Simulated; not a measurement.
# S6PdTa2, HSE06: a self-consistent calculation at fixed positions

Program: an electronic-structure code (development build), plane waves with its own PAW datasets. The cell is strained, with displaced atoms. It was generated, and needn't be a real material.

## Input

Lengths are in Å, energies in eV and positions fractional. Keys for the starting density, mixing and convergence are left out.

```yaml
crystal:
  lattice:
    - [0.056463, 3.174724, -0.101818]
    - [5.896119, -1.485661, 0.192521]
    - [-1.768545, 1.839854, -9.078768]
  atoms:
    - { symbol: S, position: [0.998243, 0.83125, 0.752964] }
    - { symbol: S, position: [0.925909, 0.223945, 0.241538] }
    - { symbol: Pd, position: [0.014303, 0.000343, 0.97467] }
    - { symbol: S, position: [0.744321, 0.685025, 0.122448] }
    - { symbol: S, position: [0.247094, 0.354143, 0.902216] }
    - { symbol: Ta, position: [0.321354, 0.906704, 0.299872] }
    - { symbol: Ta, position: [0.680883, 0.081404, 0.713629] }
    - { symbol: S, position: [0.308921, 0.221064, 0.559501] }
    - { symbol: S, position: [0.652802, 0.749054, 0.460212] }
kpoints:
  mp_grid: { grid: [4, 2, 1], shift: [0, 0, 0] }
magnetization:
  spin_polarized: false
scf:
  occupations: { method: fermi_dirac }
hamiltonian:
  pseudopotentials: { kind: paw }
  xc: hse06
basis:
  ecutwfc: 420
```

## Result

The hybrid ran on the mesh above. Its free energy and density were then corrected to a 6×3×2 mesh, by adding the change that a PBE run showed between the two meshes.

- Free energy: -32261.8421 eV per cell, -3584.6491 eV per atom (its zero depends on the PAW datasets)
- Valence electrons: 80
- k-points at the start of the run: 6
- Spin: not polarised

Electrons near each atom are the smooth valence density's integral over a sphere (radii in Å: S 1.32, Pd 1.40, Ta 1.40). The spheres may overlap, only waves up to 11 Å⁻¹ are summed, and the values aren't ionic charges.

| Atom | Electrons |
|---|---|
| S 1 | 6.06 |
| S 2 | 5.30 |
| Pd 3 | 17.64 |
| S 4 | 5.49 |
| S 5 | 5.37 |
| Ta 6 | 11.23 |
| Ta 7 | 11.62 |
| S 8 | 5.54 |
| S 9 | 5.44 |

Long-wave Fourier components of the smooth valence density, as its integral over the cell times exp(-iG·r), in electrons:

| h k l | d, Å | Re | Im |
|---|---|---|---|
| 0 0 1 | 8.968 | 8.83 | 2.97 |
| 0 1 0 | 5.778 | 32.7 | 0.67 |
| 0 1 -1 | 5.433 | -3.08 | -5.58 |
| 0 0 2 | 4.484 | -1.89 | 4.53 |
| 0 1 1 | 4.433 | 14.9 | 3.26 |
| 0 1 -2 | 3.994 | 1.18 | -4.05 |
| 0 1 2 | 3.216 | -3.47 | 3.65 |
| 1 0 1 | 3.050 | 10.4 | 1.83 |
| 1 0 0 | 3.046 | 8.55 | 0.00 |
| 1 -1 1 | 3.037 | 11.0 | 3.62 |
| 0 0 3 | 2.989 | 13.5 | 5.24 |
| 0 2 -1 | 2.946 | 6.92 | -3.52 |
| 0 1 -3 | 2.932 | 10.7 | -3.72 |
| 1 -1 0 | 2.921 | 9.94 | 0.49 |

This state isn't known to be the ground state.
